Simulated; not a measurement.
# Li2Fe2F6, r2SCAN: a self-consistent calculation at fixed positions

Program: an electronic-structure code (development build), plane waves with its own PAW datasets. The cell is a known structure type with other elements put in, at an estimated volume. It was generated, and needn't be a real material.

## Input

Lengths are in Å, energies in eV and positions fractional. Keys for the starting density, mixing and convergence are left out.

```yaml
crystal:
  lattice:
    - [2.97641312, 0.0, 0.0]
    - [1.48820706, -4.8419102, 0.0]
    - [0.0, 0.0, -7.07525863]
  atoms:
    - { symbol: Li, position: [0.7457, 0.5086, 0.75] }
    - { symbol: Li, position: [0.2543, 0.4914, 0.25] }
    - { symbol: Fe, position: [0.0, 0.0, 0.0] }
    - { symbol: Fe, position: [0.0, 0.0, 0.5] }
    - { symbol: F, position: [0.0842, 0.8316, 0.75] }
    - { symbol: F, position: [0.9158, 0.1684, 0.25] }
    - { symbol: F, position: [0.6278, 0.7444, 0.0563] }
    - { symbol: F, position: [0.3722, 0.2556, 0.5563] }
    - { symbol: F, position: [0.3722, 0.2556, 0.9437] }
    - { symbol: F, position: [0.6278, 0.7444, 0.4437] }
  symmetry: { detect: false, time_reversal: true }
kpoints:
  mp_grid: { grid: [6, 4, 3], shift: [0.5, 0.5, 0.5] }
magnetization:
  spin_polarized: true
scf:
  occupations: { method: fermi_dirac }
  lower_state_search: "off"
hamiltonian:
  pseudopotentials: { kind: paw }
  xc: r2scan
basis:
  ecutwfc: 500
```

## Result

- Free energy: -14248.4147 eV per cell, -1424.8415 eV per atom (its zero depends on the PAW datasets)
- Energy extrapolated to zero smearing: -14248.4117 eV per cell
- Valence electrons: 80
- k-points at the start of the run: 36
- Spin: collinear
- Total spin moment of the cell: about 0.0 μB

Electrons near each atom are the smooth valence density's integral over a sphere (radii in Å: Li 1.40, Fe 1.40, F 0.96). The spheres may overlap, only waves up to 11 Å⁻¹ are summed, and the values aren't ionic charges. The spin moments are the program's own, from other spheres that don't overlap.

| Atom | Electrons | Spin moment, μB |
|---|---|---|
| Li 1 | 2.61 | 0.00 |
| Li 2 | 2.61 | 0.00 |
| Fe 3 | 16.08 | -3.37 |
| Fe 4 | 16.08 | 3.37 |
| F 5 | 6.81 | 0.00 |
| F 6 | 6.81 | 0.00 |
| F 7 | 6.79 | -0.08 |
| F 8 | 6.79 | 0.08 |
| F 9 | 6.79 | -0.08 |
| F 10 | 6.79 | 0.08 |

Long-wave Fourier components of the smooth valence density, as its integral over the cell times exp(-iG·r), in electrons:

| h k l | d, Å | Re | Im |
|---|---|---|---|
| 0 1 0 | 4.842 | 28.2 | 0.00 |
| 0 1 1 | 3.996 | -2.34 | 0.00 |
| 0 1 -1 | 3.996 | 2.34 | 0.00 |
| 0 0 2 | 3.538 | 26.8 | 0.00 |
| 0 1 2 | 2.856 | 19.7 | 0.00 |
| 0 1 -2 | 2.856 | 19.7 | 0.00 |
| 1 1 0 | 2.845 | 16.3 | 0.00 |
| 1 0 0 | 2.845 | 16.3 | 0.00 |
| 1 1 1 | 2.640 | -6.82 | 0.00 |
| 1 1 -1 | 2.640 | 6.82 | 0.00 |
| 1 0 1 | 2.640 | 6.82 | 0.00 |
| 1 0 -1 | 2.640 | -6.82 | 0.00 |
| 0 2 0 | 2.421 | -1.03 | 0.00 |
| 0 2 1 | 2.291 | -7.74 | 0.00 |

This state isn't known to be the ground state.
